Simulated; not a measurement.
# Br2Zr, r2SCAN: a self-consistent calculation at fixed positions

Program: an electronic-structure code (development build), plane waves with its own PAW datasets. The cell is a known structure type with other elements put in, at an estimated volume. It was generated, and needn't be a real material.

## Input

Lengths are in Å, energies in eV and positions fractional. Keys for the starting density, mixing and convergence are left out.

```yaml
crystal:
  lattice:
    - [3.676943, 0.0, 0.0]
    - [-1.838471, 3.18433, 0.0]
    - [0.0, 0.0, 6.577766]
  atoms:
    - { symbol: Br, position: [0.3333, 0.6667, 0.25] }
    - { symbol: Br, position: [0.6667, 0.3333, 0.75] }
    - { symbol: Zr, position: [0.0, 0.0, 0.0] }
kpoints:
  mp_grid: { grid: [6, 6, 3], shift: [0.0, 0.0, 0.0] }
magnetization:
  spin_polarized: false
scf:
  occupations: { method: gaussian, width: 0.051 }
  lower_state_search: "off"
hamiltonian:
  pseudopotentials: { kind: paw }
  xc: r2scan
basis:
  ecutwfc: 500
```

## Result

- Free energy: -9784.5057 eV per cell, -3261.5019 eV per atom (its zero depends on the PAW datasets)
- Energy extrapolated to zero smearing: -9784.5035 eV per cell
- Valence electrons: 26
- k-points at the start of the run: 34
- Spin: not polarised

Electrons near each atom are the smooth valence density's integral over a sphere (radii in Å: Br 1.40, Zr 1.40). The spheres may overlap, only waves up to 11 Å⁻¹ are summed, and the values aren't ionic charges.

| Atom | Electrons |
|---|---|
| Br 1 | 6.26 |
| Br 2 | 6.26 |
| Zr 3 | 10.11 |

Long-wave Fourier components of the smooth valence density, as the integral over the cell of the density times exp(-iG·r), in electrons:

| h k l | d, Å | Re | Im |
|---|---|---|---|
| 0 0 1 | 6.578 | 10.0 | 0.00 |
| 0 0 2 | 3.289 | -0.11 | 0.00 |
| 0 1 0 | 3.184 | 3.16 | 0.00 |
| 1 0 0 | 3.184 | 3.16 | 0.00 |
| 1 -1 0 | 3.184 | 3.16 | 0.00 |
| 0 1 1 | 2.866 | 10.1 | 0.00 |
| 0 1 -1 | 2.866 | 1.06 | 0.00 |
| 1 0 1 | 2.866 | 1.06 | 0.00 |
| 1 0 -1 | 2.866 | 10.1 | 0.00 |
| 1 -1 1 | 2.866 | 10.1 | 0.00 |
| 1 -1 -1 | 2.866 | 1.06 | 0.00 |
| 0 1 2 | 2.288 | 5.50 | 0.00 |
| 0 1 -2 | 2.288 | 5.44 | 0.00 |
| 1 0 2 | 2.288 | 5.44 | 0.00 |

This state isn't known to be the ground state.
